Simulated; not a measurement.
# Gd3Pd3Tl3, r2SCAN: a self-consistent calculation at fixed positions

Program: an electronic-structure code (development build), plane waves with its own PAW datasets. The cell is a known structure type with other elements put in, at an estimated volume. It was generated, and needn't be a real material.

## Input

Lengths are in Å, energies in eV and positions fractional. Keys for the starting density, mixing and convergence are left out.

```yaml
crystal:
  lattice:
    - [7.778722, 0.0, 0.0]
    - [-3.889361, 6.736571, 0.0]
    - [0.0, 0.0, 3.837916]
  atoms:
    - { symbol: Gd, position: [0.585, 0.0, 0.5] }
    - { symbol: Gd, position: [0.415, 0.415, 0.5] }
    - { symbol: Gd, position: [0.0, 0.585, 0.5] }
    - { symbol: Pd, position: [0.0, 0.0, 0.5] }
    - { symbol: Tl, position: [0.245, 0.0, 0.0] }
    - { symbol: Tl, position: [0.755, 0.755, 0.0] }
    - { symbol: Tl, position: [0.0, 0.245, 0.0] }
    - { symbol: Pd, position: [0.3333, 0.6667, 0.0] }
    - { symbol: Pd, position: [0.6667, 0.3333, 0.0] }
kpoints:
  mp_grid: { grid: [3, 3, 5], shift: [0.0, 0.0, 0.0] }
magnetization:
  spin_polarized: false
scf:
  occupations: { method: methfessel_paxton, width: 0.049 }
hamiltonian:
  pseudopotentials: { kind: paw }
  xc: r2scan
basis:
  ecutwfc: 500
```

## Result

- Free energy: -83353.6583 eV per cell, -9261.5176 eV per atom (its zero depends on the PAW datasets)
- Energy extrapolated to zero smearing: -83353.6587 eV per cell
- Valence electrons: 147
- k-points at the start of the run: 23 (the crystal's symmetry wasn't imposed)
- Spin: not polarised

Electrons near each atom are the smooth valence density's integral over a sphere (radii in Å: Gd 1.40, Pd 1.40, Tl 1.40). The spheres may overlap, only waves up to 11 Å⁻¹ are summed, and the values aren't ionic charges.

| Atom | Electrons |
|---|---|
| Gd 1 | 15.85 |
| Gd 2 | 15.85 |
| Gd 3 | 15.85 |
| Pd 4 | 17.53 |
| Tl 5 | 11.48 |
| Tl 6 | 11.48 |
| Tl 7 | 11.48 |
| Pd 8 | 17.36 |
| Pd 9 | 17.36 |

Long-wave Fourier components of the smooth valence density, as its integral over the cell times exp(-iG·r), in electrons:

| h k l | d, Å | Re | Im |
|---|---|---|---|
| 0 1 0 | 6.737 | 0.60 | 0.00 |
| 1 0 0 | 6.737 | 0.60 | 0.00 |
| 1 -1 0 | 6.737 | 0.58 | 0.00 |
| 1 1 0 | 3.889 | 17.6 | 7.02 |
| 1 -2 0 | 3.889 | 17.6 | 7.02 |
| 2 -1 0 | 3.889 | 17.6 | -7.02 |
| 0 0 1 | 3.838 | 2.08 | 0.00 |
| 0 2 0 | 3.368 | 14.9 | 0.00 |
| 2 0 0 | 3.368 | 14.9 | 0.00 |
| 2 -2 0 | 3.368 | 14.9 | 0.00 |
| 0 1 1 | 3.335 | -8.92 | 0.00 |
| 0 1 -1 | 3.335 | -8.94 | 0.00 |
| 1 0 1 | 3.335 | -8.94 | 0.00 |
| 1 0 -1 | 3.335 | -8.92 | 0.00 |

This state isn't known to be the ground state.
